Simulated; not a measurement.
# Yb2S6La2, PBE: a self-consistent calculation at fixed positions

Program: an electronic-structure code (development build), plane waves with its own PAW datasets. The cell is strained, with displaced atoms. It was generated, and needn't be a real material.

## Input

Lengths are in Å, energies in eV and positions fractional. Keys for the starting density, mixing and convergence are left out.

```yaml
crystal:
  lattice:
    - [3.906665, 0.001454, 0.000321]
    - [1.950991, -6.291923, 0.00114]
    - [-0.00078, 0.001475, -9.481507]
  atoms:
    - { symbol: Yb, position: [0.961868, 0.020467, 0.998908] }
    - { symbol: Yb, position: [0.957159, 0.95232, 0.506588] }
    - { symbol: S, position: [0.329238, 0.236807, 0.935543] }
    - { symbol: S, position: [0.612783, 0.719822, 0.473336] }
    - { symbol: S, position: [0.602566, 0.703406, 0.090367] }
    - { symbol: S, position: [0.343802, 0.268866, 0.52854] }
    - { symbol: S, position: [0.015734, 0.877965, 0.752514] }
    - { symbol: S, position: [0.947681, 0.191626, 0.247305] }
    - { symbol: La, position: [0.702387, 0.508854, 0.749282] }
    - { symbol: La, position: [0.247182, 0.494055, 0.267351] }
kpoints:
  mp_grid: { grid: [5, 3, 2], shift: [0.5, 0.0, 0.5] }
magnetization:
  spin_polarized: false
scf:
  occupations: { method: fermi_dirac }
  lower_state_search: "off"
hamiltonian:
  pseudopotentials: { kind: paw }
  xc: pbe
basis:
  ecutwfc: 420
```

## Result

- Free energy: -45519.5496 eV per cell, -4551.9550 eV per atom (its zero depends on the PAW datasets)
- Energy extrapolated to zero smearing: -45519.3378 eV per cell
- Valence electrons: 106
- k-points at the start of the run: 15
- Spin: not polarised

Electrons near each atom are the smooth valence density's integral over a sphere (radii in Å: Yb 1.40, S 1.32, La 1.40). The spheres may overlap, only waves up to 11 Å⁻¹ are summed, and the values aren't ionic charges.

| Atom | Electrons |
|---|---|
| Yb 1 | 22.25 |
| Yb 2 | 22.33 |
| S 3 | 5.47 |
| S 4 | 5.55 |
| S 5 | 5.32 |
| S 6 | 5.32 |
| S 7 | 5.50 |
| S 8 | 5.45 |
| La 9 | 8.07 |
| La 10 | 8.27 |

Long-wave Fourier components of the smooth valence density, as its integral over the cell times exp(-iG·r), in electrons:

| h k l | d, Å | Re | Im |
|---|---|---|---|
| 0 0 1 | 9.482 | -2.05 | 0.35 |
| 0 1 0 | 6.293 | 28.1 | 2.25 |
| 0 1 -1 | 5.244 | 5.08 | -12.8 |
| 0 1 1 | 5.242 | -0.45 | -5.47 |
| 0 0 2 | 4.741 | 30.7 | -0.96 |
| 0 1 -2 | 3.787 | 37.7 | 4.02 |
| 0 1 2 | 3.786 | 45.2 | 1.61 |
| 1 0 0 | 3.732 | 31.5 | 8.09 |
| 1 1 0 | 3.730 | 30.6 | 8.76 |
| 1 0 -1 | 3.473 | 6.28 | -0.78 |
| 1 0 1 | 3.473 | -4.50 | -0.05 |
| 1 1 -1 | 3.472 | 1.59 | -10.8 |
| 1 1 1 | 3.471 | 4.75 | -6.91 |
| 0 0 3 | 3.160 | -3.17 | 2.31 |

This state isn't known to be the ground state.
